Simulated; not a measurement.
# Eu, PBE: a self-consistent calculation at fixed positions

Program: an electronic-structure code (development build), plane waves with its own PAW datasets. The cell is a known structure type with other elements put in, then strained and with its atoms displaced. It was generated, and needn't be a real material.

## Input

Lengths are in Å, energies in eV and positions fractional. Keys for the starting density, mixing and convergence are left out.

```yaml
crystal:
  lattice:
    - [-0.224689, 3.158922, 3.131893]
    - [3.061564, -0.073436, 2.980641]
    - [3.023982, 2.970086, -0.035853]
  atoms:
    - { symbol: Eu, position: [0.957314, 0.017541, 0.839261] }
kpoints:
  mp_grid: { grid: [5, 5, 5], shift: [0.0, 0.0, 0.0] }
magnetization:
  spin_polarized: false
scf:
  occupations: { method: fermi_dirac }
  lower_state_search: "off"
hamiltonian:
  pseudopotentials: { kind: paw }
  xc: pbe
basis:
  ecutwfc: 420
```

## Result

- Free energy: -8759.1883 eV per cell, -8759.1883 eV per atom (its zero depends on the PAW datasets)
- Energy extrapolated to zero smearing: -8758.7039 eV per cell
- Valence electrons: 17
- k-points at the start of the run: 63
- Spin: not polarised

Electrons near each atom are the smooth valence density's integral over a sphere (radii in Å: Eu 1.40). The spheres may overlap, only waves up to 11 Å⁻¹ are summed, and the values aren't ionic charges.

| Atom | Electrons |
|---|---|
| Eu 1 | 14.62 |

Long-wave Fourier components of the smooth valence density, as its integral over the cell times exp(-iG·r), in electrons:

| h k l | d, Å | Re | Im |
|---|---|---|---|
| 1 0 0 | 3.806 | 11.0 | 3.03 |
| 0 1 0 | 3.568 | 10.9 | -1.20 |
| 0 0 1 | 3.513 | 5.76 | 9.17 |
| 1 1 1 | 3.462 | 4.20 | 9.87 |
| 0 1 1 | 3.143 | 6.25 | 7.87 |
| 1 0 1 | 3.092 | 2.87 | 9.51 |
| 1 1 0 | 3.069 | 9.76 | 1.55 |
| 1 -1 0 | 2.300 | 6.90 | 2.74 |
| 1 0 -1 | 2.262 | 5.36 | -4.91 |
| 2 1 1 | 2.216 | 0.95 | 7.00 |
| 0 1 -1 | 2.142 | 2.93 | -6.06 |
| 1 2 1 | 2.135 | 3.29 | 5.83 |
| 1 1 2 | 2.119 | -3.78 | 5.44 |
| 1 -1 -1 | 1.972 | 4.78 | -3.49 |

This state isn't known to be the ground state.
